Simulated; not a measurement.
# CaTiO3, r2SCAN: a self-consistent calculation at fixed positions

Program: an electronic-structure code (development build), plane waves with its own PAW datasets. The cell is disordered. It was generated, and needn't be a real material.

## Input

Lengths are in Å, energies in eV and positions fractional. Keys for the starting density, mixing and convergence are left out.

```yaml
crystal:
  lattice:
    - [4.607152, 0.406016, 0.068401]
    - [-0.028764, 3.429661, 0.235481]
    - [-0.217411, -0.943178, 3.821071]
  atoms:
    - { symbol: Ca, position: [0.730333, 0.702962, 0.552454] }
    - { symbol: Ti, position: [0.230558, 0.172237, 0.318856] }
    - { symbol: O, position: [0.004371, 0.226472, 0.812782] }
    - { symbol: O, position: [0.457501, 0.312621, 0.871504] }
    - { symbol: O, position: [0.756797, 0.161632, 0.082887] }
kpoints:
  mp_grid: { grid: [4, 5, 5], shift: [0.0, 0.5, 0.5] }
magnetization:
  spin_polarized: false
scf:
  occupations: { method: fermi_dirac, width: 0.0271 }
  lower_state_search: "off"
hamiltonian:
  pseudopotentials: { kind: paw }
  xc: r2scan
basis:
  ecutwfc: 500
```

## Result

- Free energy: -6028.0950 eV per cell, -1205.6190 eV per atom (its zero depends on the PAW datasets)
- Energy extrapolated to zero smearing: -6028.0894 eV per cell
- Valence electrons: 40
- k-points at the start of the run: 51
- Spin: not polarised

Electrons near each atom are the smooth valence density's integral over a sphere (radii in Å: Ca 1.40, Ti 1.40, O 0.95). The spheres may overlap, only waves up to 11 Å⁻¹ are summed, and the values aren't ionic charges.

| Atom | Electrons |
|---|---|
| Ca 1 | 8.69 |
| Ti 2 | 10.73 |
| O 3 | 5.65 |
| O 4 | 5.58 |
| O 5 | 5.63 |

Long-wave Fourier components of the smooth valence density, as the integral over the cell of the density times exp(-iG·r), in electrons:

| h k l | d, Å | Re | Im |
|---|---|---|---|
| 1 0 0 | 4.605 | 0.67 | 1.80 |
| 0 0 1 | 3.878 | -0.34 | 0.25 |
| 0 1 0 | 3.378 | 3.16 | -14.0 |
| 1 0 -1 | 3.040 | 4.41 | 0.73 |
| 1 0 1 | 2.898 | -5.79 | 0.56 |
| 1 1 0 | 2.821 | -5.83 | -4.05 |
| 0 1 -1 | 2.790 | 3.36 | -4.48 |
| 1 -1 0 | 2.636 | 10.9 | -0.04 |
| 1 1 -1 | 2.491 | 10.3 | 3.82 |
| 0 1 1 | 2.359 | -0.93 | -12.5 |
| 2 0 0 | 2.303 | -6.73 | -0.52 |
| 1 -1 1 | 2.293 | -8.64 | 2.92 |
| 1 1 1 | 2.117 | 7.10 | 6.99 |
| 1 -1 -1 | 2.083 | -4.51 | 2.27 |

This state isn't known to be the ground state.
